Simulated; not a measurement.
# Sr2H2Ge2Ga2, a composed functional: a self-consistent calculation at fixed positions

Program: an electronic-structure code (development build), plane waves with its own PAW datasets. The cell is strained, with displaced atoms. It was generated, and needn't be a real material.

## Input

Lengths are in Å, energies in eV and positions fractional. Keys for the starting density, mixing and convergence are left out.

```yaml
crystal:
  lattice:
    - [4.238767, -0.126746, -4.941058]
    - [-2.097798, 3.661441, 0.111605]
    - [4.140944, 0.120117, 4.85794]
  atoms:
    - { symbol: Sr, position: [0.004859, 0.977413, 0.990396] }
    - { symbol: Sr, position: [0.511654, 0.993174, 0.499631] }
    - { symbol: H, position: [0.375397, 0.317431, 0.282106] }
    - { symbol: H, position: [0.880008, 0.353395, 0.79569] }
    - { symbol: Ge, position: [0.456479, 0.666432, 0.877388] }
    - { symbol: Ge, position: [0.947333, 0.684368, 0.375106] }
    - { symbol: Ga, position: [0.060095, 0.364598, 0.61685] }
    - { symbol: Ga, position: [0.539118, 0.298554, 0.105708] }
kpoints:
  mp_grid: { grid: [3, 5, 3], shift: [0.0, 0.5, 0.0] }
magnetization:
  spin_polarized: false
scf:
  occupations: { method: fermi_dirac }
  lower_state_search: "off"
hamiltonian:
  pseudopotentials: { kind: paw }
  xc:
    exchange: { pbe: { weight: 1.0, kappa: 1.153, mu: 0.1052 } }
    correlation: pbe
basis:
  ecutwfc: 420
```

## Result

- Free energy: -22919.7974 eV per cell, -2864.9747 eV per atom (its zero depends on the PAW datasets)
- Energy extrapolated to zero smearing: -22919.7959 eV per cell
- Valence electrons: 76
- k-points at the start of the run: 23
- Spin: not polarised

Electrons near each atom are the smooth valence density's integral over a sphere (radii in Å: Sr 1.40, H 0.66, Ge 1.40, Ga 1.40). The spheres may overlap, only waves up to 11 Å⁻¹ are summed, and the values aren't ionic charges.

| Atom | Electrons |
|---|---|
| Sr 1 | 8.11 |
| Sr 2 | 8.07 |
| H 3 | 0.67 |
| H 4 | 0.66 |
| Ge 5 | 13.09 |
| Ge 6 | 13.02 |
| Ga 7 | 12.24 |
| Ga 8 | 12.29 |

Long-wave Fourier components of the smooth valence density, as its integral over the cell times exp(-iG·r), in electrons:

| h k l | d, Å | Re | Im |
|---|---|---|---|
| 0 0 1 | 5.856 | 0.70 | 0.93 |
| 1 0 0 | 5.814 | -0.61 | -0.44 |
| 1 0 -1 | 4.894 | -26.2 | 0.49 |
| 1 -1 0 | 3.949 | -1.08 | -1.40 |
| 0 1 -1 | 3.799 | 2.13 | 1.43 |
| 0 1 0 | 3.656 | -8.87 | 1.88 |
| 1 -1 1 | 3.636 | -11.4 | -2.52 |
| 1 0 1 | 3.634 | -10.2 | -1.04 |
| 1 -1 -1 | 3.002 | 38.8 | -0.04 |
| 1 0 -2 | 2.985 | 0.26 | -0.24 |
| 2 -1 0 | 2.979 | 12.3 | -3.56 |
| 2 0 -1 | 2.968 | -0.26 | 0.94 |
| 0 0 2 | 2.928 | 11.0 | 2.70 |
| 2 0 0 | 2.907 | 38.8 | 0.86 |

This state isn't known to be the ground state.
